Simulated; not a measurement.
# Ca2Pd4, a composed functional: a self-consistent calculation at fixed positions

Program: an electronic-structure code (development build), plane waves with its own PAW datasets. The cell is a known structure type with other elements put in, at an estimated volume. It was generated, and needn't be a real material.

## Input

Lengths are in Å, energies in eV and positions fractional. Keys for the starting density, mixing and convergence are left out.

```yaml
crystal:
  lattice:
    - [0.0, 3.8015, 3.8015]
    - [3.8015, 0.0, 3.8015]
    - [3.8015, 3.8015, 0.0]
  atoms:
    - { symbol: Ca, position: [0.0, 0.0, 0.0] }
    - { symbol: Ca, position: [0.25, 0.25, 0.25] }
    - { symbol: Pd, position: [0.625, 0.625, 0.625] }
    - { symbol: Pd, position: [0.125, 0.625, 0.625] }
    - { symbol: Pd, position: [0.625, 0.625, 0.125] }
    - { symbol: Pd, position: [0.625, 0.125, 0.625] }
kpoints:
  mp_grid: { grid: [4, 4, 4], shift: [0.0, 0.0, 0.0] }
magnetization:
  spin_polarized: false
scf:
  occupations: { method: fermi_dirac }
  lower_state_search: "off"
hamiltonian:
  pseudopotentials: { kind: paw }
  xc: { exchange: { slater: 0.42, pbe: 0.58 }, correlation: vwn5 }
basis:
  ecutwfc: 420
```

## Result

- Free energy: -31423.9780 eV per cell, -5237.3297 eV per atom (its zero depends on the PAW datasets)
- Energy extrapolated to zero smearing: -31423.9305 eV per cell
- Valence electrons: 92
- k-points at the start of the run: 8
- Spin: not polarised

Electrons near each atom are the smooth valence density's integral over a sphere (radii in Å: Ca 1.40, Pd 1.40). The spheres may overlap, only waves up to 11 Å⁻¹ are summed, and the values aren't ionic charges.

| Atom | Electrons |
|---|---|
| Ca 1 | 8.52 |
| Ca 2 | 8.52 |
| Pd 3 | 17.42 |
| Pd 4 | 17.42 |
| Pd 5 | 17.42 |
| Pd 6 | 17.42 |

Long-wave Fourier components of the smooth valence density, as its integral over the cell times exp(-iG·r), in electrons:

| h k l | d, Å | Re | Im |
|---|---|---|---|
| 0 1 0 | 4.390 | -13.4 | 13.4 |
| 1 0 0 | 4.390 | -13.4 | 13.4 |
| 0 0 1 | 4.390 | -13.4 | 13.4 |
| 1 1 1 | 4.390 | -13.4 | -13.4 |
| 0 1 -1 | 2.688 | 10.1 | 0.00 |
| 1 0 -1 | 2.688 | 10.1 | 0.00 |
| 1 2 1 | 2.688 | 10.1 | 0.00 |
| 1 -1 0 | 2.688 | 10.1 | 0.00 |
| 2 1 1 | 2.688 | 10.1 | 0.00 |
| 1 1 2 | 2.688 | 10.1 | 0.00 |
| 0 2 1 | 2.292 | 17.0 | 17.0 |
| 1 2 0 | 2.292 | 17.0 | 17.0 |
| 1 -1 1 | 2.292 | 17.0 | -17.0 |
| 1 -1 -1 | 2.292 | 17.0 | 17.0 |

This state isn't known to be the ground state.
